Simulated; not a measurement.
# Ba4Cd2Sb4, r2SCAN: a self-consistent calculation at fixed positions

Program: an electronic-structure code (development build), plane waves with its own PAW datasets. The cell is a known structure type with other elements put in, at an estimated volume. It was generated, and needn't be a real material.

## Input

Lengths are in Å, energies in eV and positions fractional. Keys for the starting density, mixing and convergence are left out.

```yaml
crystal:
  lattice:
    - [4.743421, 0.0, 0.0]
    - [2.371711, -8.988919, 0.0]
    - [0.0, 0.0, -8.317773]
  atoms:
    - { symbol: Ba, position: [0.29573, 0.40854, 0.3946] }
    - { symbol: Ba, position: [0.70427, 0.59146, 0.8946] }
    - { symbol: Ba, position: [0.46203, 0.07594, 0.72941] }
    - { symbol: Ba, position: [0.53797, 0.92406, 0.22941] }
    - { symbol: Cd, position: [0.09416, 0.81168, 0.58027] }
    - { symbol: Cd, position: [0.90584, 0.18832, 0.08027] }
    - { symbol: Sb, position: [0.06019, 0.87962, 0.92981] }
    - { symbol: Sb, position: [0.93981, 0.12038, 0.42981] }
    - { symbol: Sb, position: [0.329, 0.342, 0.99993] }
    - { symbol: Sb, position: [0.671, 0.658, 0.49993] }
kpoints:
  mp_grid: { grid: [4, 2, 2], shift: [0.0, 0.5, 0.5] }
magnetization:
  spin_polarized: false
scf:
  occupations: { method: gaussian, width: 0.0114 }
  lower_state_search: "off"
hamiltonian:
  pseudopotentials: { kind: paw }
  xc: r2scan
basis:
  ecutwfc: 500
```

## Result

- Free energy: -66401.2232 eV per cell, -6640.1223 eV per atom (its zero depends on the PAW datasets)
- Energy extrapolated to zero smearing: -66401.2232 eV per cell
- Valence electrons: 140
- k-points at the start of the run: 4
- Spin: not polarised

Electrons near each atom are the smooth valence density's integral over a sphere (radii in Å: Ba 1.40, Cd 1.40, Sb 1.40). The spheres may overlap, only waves up to 11 Å⁻¹ are summed, and the values aren't ionic charges.

| Atom | Electrons |
|---|---|
| Ba 1 | 7.36 |
| Ba 2 | 7.36 |
| Ba 3 | 7.40 |
| Ba 4 | 7.40 |
| Cd 5 | 18.76 |
| Cd 6 | 18.76 |
| Sb 7 | 13.25 |
| Sb 8 | 13.25 |
| Sb 9 | 13.28 |
| Sb 10 | 13.28 |

Long-wave Fourier components of the smooth valence density, as the integral over the cell of the density times exp(-iG·r), in electrons:

| h k l | d, Å | Re | Im |
|---|---|---|---|
| 0 1 0 | 8.989 | 20.4 | 0.00 |
| 0 1 1 | 6.105 | -21.9 | -27.5 |
| 0 1 -1 | 6.105 | 21.9 | -27.5 |
| 1 0 0 | 4.587 | 23.2 | 0.00 |
| 1 1 0 | 4.587 | 23.2 | 0.00 |
| 0 2 0 | 4.495 | -20.0 | 0.00 |
| 0 0 2 | 4.159 | 46.1 | -1.85 |
| 1 0 1 | 4.016 | 8.24 | -3.32 |
| 1 0 -1 | 4.016 | -8.24 | -3.32 |
| 1 1 1 | 4.016 | -8.24 | 3.32 |
| 1 1 -1 | 4.016 | 8.24 | 3.32 |
| 0 2 1 | 3.954 | -5.94 | 14.4 |
| 0 2 -1 | 3.954 | 5.94 | 14.4 |
| 0 1 2 | 3.775 | -5.87 | -7.88 |

This state isn't known to be the ground state.
